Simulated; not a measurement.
# Ca6As6, a composed functional: a self-consistent calculation at fixed positions

Program: an electronic-structure code (development build), plane waves with its own PAW datasets. The cell is a slab in vacuum. It was generated, and needn't be a real material.

## Input

Lengths are in Å, energies in eV and positions fractional. Keys for the starting density, mixing and convergence are left out.

```yaml
crystal:
  lattice:
    - [5.978006, 0.0, 0.0]
    - [-0.270608, 13.550688, 0.0]
    - [0.0, 0.0, 19.68922779]
  atoms:
    - { symbol: Ca, position: [0.524171, 0.25359, 0.49848116] }
    - { symbol: Ca, position: [0.496513, 0.894687, 0.50958723] }
    - { symbol: Ca, position: [0.486904, 0.593339, 0.48721758] }
    - { symbol: As, position: [0.290385, 0.420421, 0.56434437] }
    - { symbol: As, position: [0.715564, 0.416203, 0.561052] }
    - { symbol: As, position: [0.212879, 0.747846, 0.56259095] }
    - { symbol: As, position: [0.82324, 0.756361, 0.56829186] }
    - { symbol: As, position: [0.211915, 0.092606, 0.56105284] }
    - { symbol: As, position: [0.804484, 0.079608, 0.55534775] }
    - { symbol: Ca, position: [0.006988, 0.069912, 0.43170815] }
    - { symbol: Ca, position: [0.004558, 0.424987, 0.44014682] }
    - { symbol: Ca, position: [0.957399, 0.755373, 0.43922613] }
kpoints:
  mp_grid: { grid: [3, 2, 1], shift: [0.5, 0.5, 0.0] }
magnetization:
  spin_polarized: false
scf:
  occupations: { method: fermi_dirac }
  lower_state_search: "off"
hamiltonian:
  pseudopotentials: { kind: paw }
  xc:
    exchange: { pbe: { weight: 1.0, kappa: 0.876, mu: 0.2128 } }
    correlation: pbe
efield:
  axis: 3
  dipole_correction: true
basis:
  ecutwfc: 420
```

## Result

- Free energy: -40016.1258 eV per cell, -3334.6772 eV per atom (its zero depends on the PAW datasets)
- Energy extrapolated to zero smearing: -40015.8786 eV per cell
- Valence electrons: 150
- k-points at the start of the run: 3
- Spin: not polarised

Electrons near each atom are the smooth valence density's integral over a sphere (radii in Å: Ca 1.40, As 1.40). The spheres may overlap, only waves up to 11 Å⁻¹ are summed, and the values aren't ionic charges.

| Atom | Electrons |
|---|---|
| Ca 1 | 8.43 |
| Ca 2 | 8.39 |
| Ca 3 | 8.37 |
| As 4 | 13.87 |
| As 5 | 13.92 |
| As 6 | 14.05 |
| As 7 | 14.03 |
| As 8 | 13.90 |
| As 9 | 13.95 |
| Ca 10 | 8.45 |
| Ca 11 | 8.36 |
| Ca 12 | 8.48 |

Long-wave Fourier components of the smooth valence density, as the integral over the cell of the density times exp(-iG·r), in electrons:

| h k l | d, Å | Re | Im |
|---|---|---|---|
| 0 0 1 | 19.689 | -139 | 22.6 |
| 0 1 0 | 13.551 | -0.24 | 2.61 |
| 0 1 1 | 11.162 | -0.32 | -2.33 |
| 0 1 -1 | 11.162 | 0.64 | -2.00 |
| 0 0 2 | 9.845 | 108 | -40.8 |
| 0 1 2 | 7.965 | 0.62 | 0.89 |
| 0 1 -2 | 7.965 | -0.52 | 1.10 |
| 0 2 0 | 6.775 | -1.57 | 1.73 |
| 0 0 3 | 6.563 | -66.7 | 51.2 |
| 0 2 1 | 6.407 | -0.30 | -3.41 |
| 0 2 -1 | 6.407 | 3.13 | 0.36 |
| 1 0 0 | 5.977 | 10.2 | 0.70 |
| 0 1 3 | 5.907 | -0.37 | 1.51 |
| 0 1 -3 | 5.907 | -0.29 | -0.60 |

This state isn't known to be the ground state.
